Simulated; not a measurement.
# Cr2Ho2S8, r2SCAN: a self-consistent calculation at fixed positions

Program: an electronic-structure code (development build), plane waves with its own PAW datasets. The cell is a known structure type with other elements put in, then strained and with its atoms displaced. It was generated, and needn't be a real material.

## Input

Lengths are in Å, energies in eV and positions fractional. Keys for the starting density, mixing and convergence are left out.

```yaml
crystal:
  lattice:
    - [-0.018429, 6.084065, -0.03393]
    - [5.9527, -0.018429, 0.0075]
    - [2.958689, 3.071032, -6.853409]
  atoms:
    - { symbol: Cr, position: [0.369783, 0.128987, 0.752843] }
    - { symbol: Cr, position: [0.633665, 0.888392, 0.240838] }
    - { symbol: Ho, position: [0.874708, 0.620187, 0.754821] }
    - { symbol: Ho, position: [0.134052, 0.385017, 0.239334] }
    - { symbol: S, position: [0.199652, 0.343969, 0.609952] }
    - { symbol: S, position: [0.842632, 0.195238, 0.107165] }
    - { symbol: S, position: [0.706415, 0.060652, 0.593125] }
    - { symbol: S, position: [0.565676, 0.704205, 0.100876] }
    - { symbol: S, position: [0.786258, 0.66001, 0.407371] }
    - { symbol: S, position: [0.158628, 0.795272, 0.898803] }
    - { symbol: S, position: [0.30972, 0.948971, 0.394329] }
    - { symbol: S, position: [0.448091, 0.303703, 0.903196] }
kpoints:
  mp_grid: { grid: [3, 4, 3], shift: [0.5, 0.0, 0.5] }
magnetization:
  spin_polarized: false
scf:
  occupations: { method: gaussian, width: 0.2803 }
  lower_state_search: standard
hamiltonian:
  pseudopotentials: { kind: paw }
  xc: r2scan
basis:
  ecutwfc: 500
```

## Result

- Free energy: -36678.3887 eV per cell, -3056.5324 eV per atom (its zero depends on the PAW datasets)
- Energy extrapolated to zero smearing: -36677.8627 eV per cell
- Valence electrons: 118
- k-points at the start of the run: 19
- Spin: not polarised

Electrons near each atom are the smooth valence density's integral over a sphere (radii in Å: Cr 1.40, Ho 1.40, S 1.32). The spheres may overlap, only waves up to 11 Å⁻¹ are summed, and the values aren't ionic charges.

| Atom | Electrons |
|---|---|
| Cr 1 | 14.66 |
| Cr 2 | 15.04 |
| Ho 3 | 18.81 |
| Ho 4 | 18.80 |
| S 5 | 5.56 |
| S 6 | 5.71 |
| S 7 | 5.41 |
| S 8 | 5.58 |
| S 9 | 5.46 |
| S 10 | 5.52 |
| S 11 | 5.51 |
| S 12 | 5.52 |

Long-wave Fourier components of the smooth valence density, as its integral over the cell times exp(-iG·r), in electrons:

| h k l | d, Å | Re | Im |
|---|---|---|---|
| 0 0 1 | 6.840 | 2.70 | -0.08 |
| 1 0 1 | 5.582 | -3.06 | 0.44 |
| 1 0 0 | 5.536 | 3.81 | 0.15 |
| 0 1 0 | 5.463 | -4.88 | -0.54 |
| 0 1 1 | 5.453 | -4.62 | -1.43 |
| 1 -1 0 | 4.268 | 0.06 | 0.52 |
| 1 1 1 | 4.242 | 1.37 | 0.53 |
| 1 0 2 | 3.668 | -1.16 | 0.48 |
| 1 -1 1 | 3.636 | 51.0 | 1.32 |
| 1 0 -1 | 3.629 | 0.15 | -1.46 |
| 0 1 -1 | 3.624 | -1.23 | 1.19 |
| 0 1 2 | 3.616 | -0.69 | 1.15 |
| 1 1 2 | 3.615 | 50.9 | -0.13 |
| 1 -1 -1 | 3.605 | -50.9 | 0.02 |

This state isn't known to be the ground state.
